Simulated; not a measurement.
# Mn, a composed functional: a self-consistent calculation at fixed positions

Program: an electronic-structure code (development build), plane waves with its own PAW datasets. The cell is a known structure type with other elements put in, at an estimated volume. It was generated, and needn't be a real material.

## Input

Lengths are in Å, energies in eV and positions fractional. Keys for the starting density, mixing and convergence are left out.

```yaml
crystal:
  lattice:
    - [-1.508839, 1.508839, 1.508839]
    - [1.508839, -1.508839, 1.508839]
    - [1.508839, 1.508839, -1.508839]
  atoms:
    - { symbol: Mn, position: [0.0, 0.0, 0.0] }
kpoints:
  mp_grid: { grid: [5, 5, 5], shift: [0, 0, 0] }
magnetization:
  spin_polarized: false
scf:
  occupations: { method: fermi_dirac }
hamiltonian:
  pseudopotentials: { kind: paw }
  xc:
    exchange: pbe
    correlation: pbe
    exx: [{ coeff: 0.259, omega: 0.568 }, { coeff: 0.087 }]
basis:
  ecutwfc: 420
```

## Result

The hybrid ran on the mesh above. Its free energy and density were then corrected to a 8×8×8 mesh, by adding the change that a PBE run showed between the two meshes.

- Free energy: -3895.5647 eV per cell, -3895.5647 eV per atom (its zero depends on the PAW datasets)
- Valence electrons: 15
- k-points at the start of the run: 10
- Spin: not polarised

Electrons near each atom are the smooth valence density's integral over a sphere (radii in Å: Mn 1.40). The spheres may overlap, only waves up to 11 Å⁻¹ are summed, and the values aren't ionic charges.

| Atom | Electrons |
|---|---|
| Mn 1 | 14.51 |

Long-wave Fourier components of the smooth valence density, as its integral over the cell times exp(-iG·r), in electrons:

| h k l | d, Å | Re | Im |
|---|---|---|---|
| 0 0 1 | 2.134 | 7.89 | 0.00 |
| 0 1 0 | 2.134 | 7.89 | 0.00 |
| 0 1 -1 | 2.134 | 7.89 | 0.00 |
| 1 0 0 | 2.134 | 7.89 | 0.00 |
| 1 0 -1 | 2.134 | 7.89 | 0.00 |
| 1 -1 0 | 2.134 | 7.89 | 0.00 |
| 1 1 -1 | 1.509 | 5.13 | 0.00 |
| 1 -1 1 | 1.509 | 5.13 | 0.00 |
| 1 -1 -1 | 1.509 | 5.13 | 0.00 |
| 0 1 1 | 1.232 | 3.63 | 0.00 |
| 0 1 -2 | 1.232 | 3.63 | 0.00 |
| 0 2 -1 | 1.232 | 3.63 | 0.00 |
| 1 0 1 | 1.232 | 3.63 | 0.00 |
| 1 0 -2 | 1.232 | 3.63 | 0.00 |

This state isn't known to be the ground state.
